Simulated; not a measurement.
# Sr7F16, r2SCAN: a self-consistent calculation at fixed positions

Program: an electronic-structure code (development build), plane waves with its own PAW datasets. The cell is a crystal's, with a point defect. It was generated, and needn't be a real material.

## Input

Lengths are in Å, energies in eV and positions fractional. Keys for the starting density, mixing and convergence are left out.

```yaml
crystal:
  lattice:
    - [0.0, 5.87266931, 5.87266931]
    - [5.87266931, 0.0, 5.87266931]
    - [5.87266931, 5.87266931, 0.0]
  atoms:
    - { symbol: Sr, position: [0.0, 0.0, 0.5] }
    - { symbol: Sr, position: [0.0, 0.5, 0.0] }
    - { symbol: Sr, position: [0.0, 0.5, 0.5] }
    - { symbol: Sr, position: [0.5, 0.0, 0.0] }
    - { symbol: Sr, position: [0.5, 0.0, 0.5] }
    - { symbol: Sr, position: [0.5, 0.5, 0.0] }
    - { symbol: Sr, position: [0.5, 0.5, 0.5] }
    - { symbol: F, position: [0.125, 0.125, 0.125], spin: 0.25 }
    - { symbol: F, position: [0.125, 0.125, 0.625], spin: 0.25 }
    - { symbol: F, position: [0.125, 0.625, 0.125], spin: 0.25 }
    - { symbol: F, position: [0.125, 0.625, 0.625] }
    - { symbol: F, position: [0.625, 0.125, 0.125], spin: 0.25 }
    - { symbol: F, position: [0.625, 0.125, 0.625] }
    - { symbol: F, position: [0.625, 0.625, 0.125] }
    - { symbol: F, position: [0.625, 0.625, 0.625] }
    - { symbol: F, position: [0.375, 0.375, 0.375] }
    - { symbol: F, position: [0.375, 0.375, 0.875] }
    - { symbol: F, position: [0.375, 0.875, 0.375] }
    - { symbol: F, position: [0.375, 0.875, 0.875], spin: 0.25 }
    - { symbol: F, position: [0.875, 0.375, 0.375] }
    - { symbol: F, position: [0.875, 0.375, 0.875], spin: 0.25 }
    - { symbol: F, position: [0.875, 0.875, 0.375], spin: 0.25 }
    - { symbol: F, position: [0.875, 0.875, 0.875], spin: 0.25 }
kpoints:
  mp_grid: { grid: [3, 3, 3], shift: [0.0, 0.0, 0.0] }
magnetization:
  spin_polarized: true
scf:
  occupations: { method: fermi_dirac, width: 0.0222 }
hamiltonian:
  pseudopotentials: { kind: paw }
  xc: r2scan
basis:
  ecutwfc: 500
```

## Result

- Free energy: -37881.6571 eV per cell, -1647.0286 eV per atom (its zero depends on the PAW datasets)
- Energy extrapolated to zero smearing: -37881.6383 eV per cell
- Valence electrons: 182
- k-points at the start of the run: 4
- Spin: collinear
- Total spin moment of the cell: about 2.0 μB

Electrons near each atom are the smooth valence density's integral over a sphere (radii in Å: Sr 1.40, F 0.96). The spheres may overlap, only waves up to 11 Å⁻¹ are summed, and the values aren't ionic charges. The spin moments are the program's own, from other spheres that don't overlap.

| Atom | Electrons | Spin moment, μB |
|---|---|---|
| Sr 1 | 8.01 | 0.00 |
| Sr 2 | 8.01 | 0.00 |
| Sr 3 | 8.01 | 0.00 |
| Sr 4 | 8.01 | 0.00 |
| Sr 5 | 8.01 | 0.00 |
| Sr 6 | 8.01 | 0.00 |
| Sr 7 | 8.01 | 0.00 |
| F 8 | 6.63 | 0.23 |
| F 9 | 6.63 | 0.23 |
| F 10 | 6.63 | 0.23 |
| F 11 | 6.74 | 0.02 |
| F 12 | 6.63 | 0.23 |
| F 13 | 6.74 | 0.02 |
| F 14 | 6.74 | 0.02 |
| F 15 | 6.74 | 0.02 |
| F 16 | 6.74 | 0.02 |
| F 17 | 6.74 | 0.02 |
| F 18 | 6.74 | 0.02 |
| F 19 | 6.63 | 0.23 |
| F 20 | 6.74 | 0.02 |
| F 21 | 6.63 | 0.23 |
| F 22 | 6.63 | 0.23 |
| F 23 | 6.63 | 0.23 |

Long-wave Fourier components of the smooth valence density, as its integral over the cell times exp(-iG·r), in electrons:

| h k l | d, Å | Re | Im |
|---|---|---|---|
| 0 1 0 | 6.781 | -8.07 | 0.00 |
| 1 0 0 | 6.781 | -8.07 | 0.00 |
| 1 1 1 | 6.781 | -8.07 | 0.00 |
| 0 0 1 | 6.781 | -8.07 | 0.00 |
| 0 1 1 | 5.873 | -7.52 | 0.00 |
| 1 0 1 | 5.873 | -7.52 | 0.00 |
| 1 1 0 | 5.873 | -7.52 | 0.00 |
| 1 2 1 | 4.153 | -6.28 | 0.00 |
| 2 1 1 | 4.153 | -6.28 | 0.00 |
| 0 1 -1 | 4.153 | -6.28 | 0.00 |
| 1 0 -1 | 4.153 | -6.28 | 0.00 |
| 1 1 2 | 4.153 | -6.28 | 0.00 |
| 1 -1 0 | 4.153 | -6.28 | 0.00 |
| 0 1 2 | 3.541 | -5.35 | 0.00 |

This state isn't known to be the ground state.
